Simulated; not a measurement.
# CdAg, a composed functional: a self-consistent calculation at fixed positions

Program: an electronic-structure code (development build), plane waves with its own PAW datasets. The cell is a known structure type with other elements put in, at an estimated volume. It was generated, and needn't be a real material.

## Input

Lengths are in Å, energies in eV and positions fractional. Keys for the starting density, mixing and convergence are left out.

```yaml
crystal:
  lattice:
    - [3.505795, 0.0, 0.0]
    - [0.0, 3.505795, 0.0]
    - [0.0, 0.0, 3.505795]
  atoms:
    - { symbol: Cd, position: [0.5, 0.5, 0.5] }
    - { symbol: Ag, position: [0.0, 0.0, 0.0] }
kpoints:
  mp_grid: { grid: [3, 3, 3], shift: [0, 0, 0] }
magnetization:
  spin_polarized: false
scf:
  occupations: { method: fermi_dirac }
hamiltonian:
  pseudopotentials: { kind: paw }
  xc: { exchange: pbe, correlation: pbe, exx: { coeff: 0.441 } }
basis:
  ecutwfc: 420
```

## Result

The hybrid ran on the mesh above. Its free energy and density were then corrected to a 5×5×5 mesh, by adding the change that a PBE run showed between the two meshes.

- Free energy: -15855.0273 eV per cell, -7927.5137 eV per atom (its zero depends on the PAW datasets)
- Valence electrons: 39
- k-points at the start of the run: 4
- Spin: not polarised

Electrons near each atom are the smooth valence density's integral over a sphere (radii in Å: Cd 1.40, Ag 1.40). The spheres may overlap, only waves up to 11 Å⁻¹ are summed, and the values aren't ionic charges.

| Atom | Electrons |
|---|---|
| Cd 1 | 18.63 |
| Ag 2 | 17.99 |

Long-wave Fourier components of the smooth valence density, as its integral over the cell times exp(-iG·r), in electrons:

| h k l | d, Å | Re | Im |
|---|---|---|---|
| 0 0 1 | 3.506 | -0.77 | 0.00 |
| 0 1 0 | 3.506 | -0.77 | 0.00 |
| 1 0 0 | 3.506 | -0.77 | 0.00 |
| 0 1 1 | 2.479 | 22.4 | 0.00 |
| 0 1 -1 | 2.479 | 22.4 | 0.00 |
| 1 0 1 | 2.479 | 22.4 | 0.00 |
| 1 0 -1 | 2.479 | 22.4 | 0.00 |
| 1 1 0 | 2.479 | 22.4 | 0.00 |
| 1 -1 0 | 2.479 | 22.4 | 0.00 |
| 1 1 1 | 2.024 | -0.88 | 0.00 |
| 1 1 -1 | 2.024 | -0.88 | 0.00 |
| 1 -1 1 | 2.024 | -0.88 | 0.00 |
| 1 -1 -1 | 2.024 | -0.88 | 0.00 |
| 0 0 2 | 1.753 | 14.7 | 0.00 |

This state isn't known to be the ground state.
